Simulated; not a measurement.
# SDy, PBE: a self-consistent calculation at fixed positions

Program: an electronic-structure code (development build), plane waves with its own PAW datasets. The cell is a known structure type with other elements put in, then strained and with its atoms displaced. It was generated, and needn't be a real material.

## Input

Lengths are in Å, energies in eV and positions fractional. Keys for the starting density, mixing and convergence are left out.

```yaml
crystal:
  lattice:
    - [-0.002208, 2.723544, 2.738672]
    - [2.729775, -0.000933, 2.737397]
    - [2.733499, 2.725994, -0.004657]
  atoms:
    - { symbol: S, position: [0.565858, 0.480695, 0.504295], spin: 0.0 }
    - { symbol: Dy, position: [0.016899, 0.982106, 0.966041], spin: 5.0 }
kpoints:
  mp_grid: { grid: [6, 6, 6], shift: [0.5, 0.0, 0.0] }
magnetization:
  spin_polarized: true
scf:
  occupations: { method: fermi_dirac }
hamiltonian:
  pseudopotentials: { kind: paw }
  xc: pbe
basis:
  ecutwfc: 420
```

## Result

- Free energy: -11511.3658 eV per cell, -5755.6829 eV per atom (its zero depends on the PAW datasets)
- Energy extrapolated to zero smearing: -11511.3051 eV per cell
- Valence electrons: 26
- k-points at the start of the run: 108
- Spin: collinear
- Total spin moment of the cell: about 4.5 μB

Electrons near each atom are the smooth valence density's integral over a sphere (radii in Å: S 1.32, Dy 1.40). The spheres may overlap, only waves up to 11 Å⁻¹ are summed, and the values aren't ionic charges. The spin moments are the program's own, from other spheres that don't overlap.

| Atom | Electrons | Spin moment, μB |
|---|---|---|
| S 1 | 5.59 | -0.01 |
| Dy 2 | 18.03 | 4.48 |

Long-wave Fourier components of the smooth valence density, as its integral over the cell times exp(-iG·r), in electrons:

| h k l | d, Å | Re | Im |
|---|---|---|---|
| 0 0 1 | 3.160 | 9.89 | 2.87 |
| 1 0 0 | 3.156 | 10.4 | -0.20 |
| 0 1 0 | 3.154 | 10.1 | 1.11 |
| 1 1 1 | 3.152 | 10.0 | 3.80 |
| 1 1 0 | 2.740 | 14.0 | -0.58 |
| 0 1 1 | 2.733 | 13.4 | 3.98 |
| 1 0 1 | 2.725 | 13.7 | 0.30 |
| 1 0 -1 | 1.937 | 8.50 | -2.86 |
| 0 1 -1 | 1.934 | 8.87 | -0.72 |
| 1 2 1 | 1.933 | 8.48 | 2.54 |
| 2 1 1 | 1.931 | 8.68 | 0.46 |
| 1 1 2 | 1.930 | 8.10 | 3.20 |
| 1 -1 0 | 1.929 | 8.60 | -2.13 |
| 1 1 -1 | 1.653 | 6.26 | -1.33 |

This state isn't known to be the ground state. An open f shell has many self-consistent states, and a run often ends in a higher one.
